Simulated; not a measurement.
# O6WCa2Cu, PBE: a self-consistent calculation at fixed positions

Program: an electronic-structure code (development build), plane waves with its own PAW datasets. The cell is a known structure type with other elements put in, then strained and with its atoms displaced. It was generated, and needn't be a real material.

## Input

Lengths are in Å, energies in eV and positions fractional. Keys for the starting density, mixing and convergence are left out.

```yaml
crystal:
  lattice:
    - [0.04102, 3.978756, 3.999264]
    - [3.866833, 0.043921, 3.996364]
    - [3.885764, 3.994786, 0.02499]
  atoms:
    - { symbol: O, position: [0.743204, 0.246587, 0.257581] }
    - { symbol: O, position: [0.247293, 0.746435, 0.251754] }
    - { symbol: O, position: [0.249069, 0.751765, 0.757762] }
    - { symbol: O, position: [0.756375, 0.24842, 0.744678] }
    - { symbol: O, position: [0.243203, 0.258057, 0.749891] }
    - { symbol: O, position: [0.752292, 0.740378, 0.25215] }
    - { symbol: W, position: [0.996808, 0.004321, 0.0023] }
    - { symbol: Ca, position: [0.254883, 0.251661, 0.244529] }
    - { symbol: Ca, position: [0.754593, 0.743793, 0.752159] }
    - { symbol: Cu, position: [0.502594, 0.494989, 0.496648] }
kpoints:
  mp_grid: { grid: [4, 4, 4], shift: [0.5, 0.0, 0.5] }
magnetization:
  spin_polarized: false
scf:
  occupations: { method: fermi_dirac }
  lower_state_search: "off"
hamiltonian:
  pseudopotentials: { kind: paw }
  xc: pbe
basis:
  ecutwfc: 420
```

## Result

- Free energy: -24054.2888 eV per cell, -2405.4289 eV per atom (its zero depends on the PAW datasets)
- Energy extrapolated to zero smearing: -24054.2274 eV per cell
- Valence electrons: 89
- k-points at the start of the run: 32
- Spin: not polarised

Electrons near each atom are the smooth valence density's integral over a sphere (radii in Å: O 0.95, W 1.40, Ca 1.40, Cu 1.40). The spheres may overlap, only waves up to 11 Å⁻¹ are summed, and the values aren't ionic charges.

| Atom | Electrons |
|---|---|
| O 1 | 5.75 |
| O 2 | 5.70 |
| O 3 | 5.73 |
| O 4 | 5.70 |
| O 5 | 5.70 |
| O 6 | 5.69 |
| W 7 | 13.15 |
| Ca 8 | 8.29 |
| Ca 9 | 8.29 |
| Cu 10 | 19.45 |

Long-wave Fourier components of the smooth valence density, as its integral over the cell times exp(-iG·r), in electrons:

| h k l | d, Å | Re | Im |
|---|---|---|---|
| 1 1 1 | 4.585 | -6.22 | -0.80 |
| 0 0 1 | 4.547 | -6.53 | -0.49 |
| 1 0 0 | 4.521 | -6.17 | 0.46 |
| 0 1 0 | 4.517 | -7.44 | -0.77 |
| 1 1 0 | 3.985 | 21.9 | 0.55 |
| 1 0 1 | 3.964 | 21.9 | 0.23 |
| 0 1 1 | 3.855 | 21.7 | 0.83 |
| 2 1 1 | 2.820 | 22.6 | -0.33 |
| 0 1 -1 | 2.801 | 22.4 | 0.42 |
| 1 1 2 | 2.785 | 22.4 | 1.02 |
| 1 2 1 | 2.779 | 22.3 | 0.96 |
| 1 0 -1 | 2.763 | 22.2 | -1.71 |
| 1 -1 0 | 2.743 | 22.0 | -0.66 |
| 2 2 1 | 2.406 | -6.55 | -0.80 |

This state isn't known to be the ground state.
